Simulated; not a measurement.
# Zn7Ni8Cu16, LDA: a self-consistent calculation at fixed positions

Program: an electronic-structure code (development build), plane waves with its own PAW datasets. The cell is a crystal's, with a point defect. It was generated, and needn't be a real material.

## Input

Lengths are in Å, energies in eV and positions fractional. Keys for the starting density, mixing and convergence are left out.

```yaml
crystal:
  lattice:
    - [7.36112, 3.654799, -0.157161]
    - [-0.028682, 7.36696, -0.181603]
    - [-0.052019, -3.865083, 7.594618]
  atoms:
    - { symbol: Zn, position: [0.287197, 0.133486, 0.988296] }
    - { symbol: Zn, position: [0.769745, 0.046893, 0.503064] }
    - { symbol: Zn, position: [0.736943, 0.384405, 0.00234] }
    - { symbol: Zn, position: [0.765418, 0.622336, 0.547369] }
    - { symbol: Zn, position: [0.753171, 0.843149, 0.963547] }
    - { symbol: Zn, position: [0.25225, 0.3666, 0.505397] }
    - { symbol: Zn, position: [0.24152, 0.884769, 0.486951] }
    - { symbol: Ni, position: [0.04758, 0.968218, 0.013047] }
    - { symbol: Ni, position: [0.966557, 0.508738, 0.977157] }
    - { symbol: Ni, position: [0.535434, 0.955171, 0.484548] }
    - { symbol: Ni, position: [0.473598, 0.285129, 0.016033] }
    - { symbol: Ni, position: [0.490446, 0.526174, 0.475959] }
    - { symbol: Ni, position: [0.483934, 0.730547, 0.993532] }
    - { symbol: Ni, position: [0.965318, 0.29356, 0.513956] }
    - { symbol: Ni, position: [0.003497, 0.765872, 0.507284] }
    - { symbol: Cu, position: [0.476093, 0.1804, 0.235312] }
    - { symbol: Cu, position: [0.489659, 0.580631, 0.215041] }
    - { symbol: Cu, position: [0.99988, 0.143424, 0.771906] }
    - { symbol: Cu, position: [0.037235, 0.41208, 0.283157] }
    - { symbol: Cu, position: [0.034849, 0.628518, 0.780859] }
    - { symbol: Cu, position: [0.046086, 0.856333, 0.262668] }
    - { symbol: Cu, position: [0.478857, 0.380382, 0.760984] }
    - { symbol: Cu, position: [0.491478, 0.861534, 0.750809] }
    - { symbol: Cu, position: [0.23406, 0.004823, 0.28166] }
    - { symbol: Cu, position: [0.225138, 0.456173, 0.208746] }
    - { symbol: Cu, position: [0.742928, 0.0438, 0.760703] }
    - { symbol: Cu, position: [0.743416, 0.23519, 0.209822] }
    - { symbol: Cu, position: [0.721539, 0.491714, 0.757965] }
    - { symbol: Cu, position: [0.713205, 0.789373, 0.27389] }
    - { symbol: Cu, position: [0.230765, 0.300572, 0.738463] }
    - { symbol: Cu, position: [0.236778, 0.721989, 0.746842] }
kpoints:
  mp_grid: { grid: [3, 3, 3], shift: [0.5, 0.0, 0.5] }
magnetization:
  spin_polarized: false
scf:
  occupations: { method: fermi_dirac }
  lower_state_search: "off"
hamiltonian:
  pseudopotentials: { kind: paw }
  xc: lda
basis:
  ecutwfc: 420
```

## Result

- Free energy: -173792.2535 eV per cell, -5606.2017 eV per atom (its zero depends on the PAW datasets)
- Energy extrapolated to zero smearing: -173792.0619 eV per cell
- Valence electrons: 532
- k-points at the start of the run: 14
- Spin: not polarised

Electrons near each atom are the smooth valence density's integral over a sphere (radii in Å: Zn 1.40, Ni 1.38, Cu 1.40). The spheres may overlap, only waves up to 11 Å⁻¹ are summed, and the values aren't ionic charges.

| Atom | Electrons |
|---|---|
| Zn 1 | 11.85 |
| Zn 2 | 11.95 |
| Zn 3 | 11.61 |
| Zn 4 | 11.57 |
| Zn 5 | 11.42 |
| Zn 6 | 11.63 |
| Zn 7 | 11.58 |
| Ni 8 | 17.48 |
| Ni 9 | 17.64 |
| Ni 10 | 17.84 |
| Ni 11 | 18.11 |
| Ni 12 | 17.52 |
| Ni 13 | 17.55 |
| Ni 14 | 17.63 |
| Ni 15 | 17.84 |
| Cu 16 | 18.83 |
| Cu 17 | 18.93 |
| Cu 18 | 18.66 |
| Cu 19 | 18.95 |
| Cu 20 | 19.07 |
| Cu 21 | 18.77 |
| Cu 22 | 18.80 |
| Cu 23 | 18.67 |
| Cu 24 | 18.78 |
| Cu 25 | 19.40 |
| Cu 26 | 18.71 |
| Cu 27 | 18.58 |
| Cu 28 | 18.82 |
| Cu 29 | 18.90 |
| Cu 30 | 18.83 |
| Cu 31 | 18.81 |

Long-wave Fourier components of the smooth valence density, as its integral over the cell times exp(-iG·r), in electrons:

| h k l | d, Å | Re | Im |
|---|---|---|---|
| 0 0 1 | 7.496 | 0.12 | 6.25 |
| 1 0 0 | 7.374 | -3.00 | -9.45 |
| 1 1 -1 | 6.130 | 2.12 | -2.86 |
| 0 1 -1 | 6.128 | -4.23 | -8.51 |
| 0 1 0 | 5.968 | -18.2 | -3.63 |
| 1 1 0 | 5.902 | -1.23 | 11.0 |
| 1 0 -1 | 5.305 | -0.35 | -4.74 |
| 1 0 1 | 5.210 | -24.2 | 12.2 |
| 1 1 -2 | 4.079 | -24.6 | -9.29 |
| 0 1 -2 | 4.056 | 33.6 | 2.65 |
| 2 1 -1 | 3.972 | 5.38 | -4.75 |
| 1 -1 1 | 3.971 | -8.84 | -37.9 |
| 1 -1 0 | 3.946 | 13.6 | 0.92 |
| 0 1 1 | 3.919 | -16.3 | -27.6 |

This state isn't known to be the ground state.
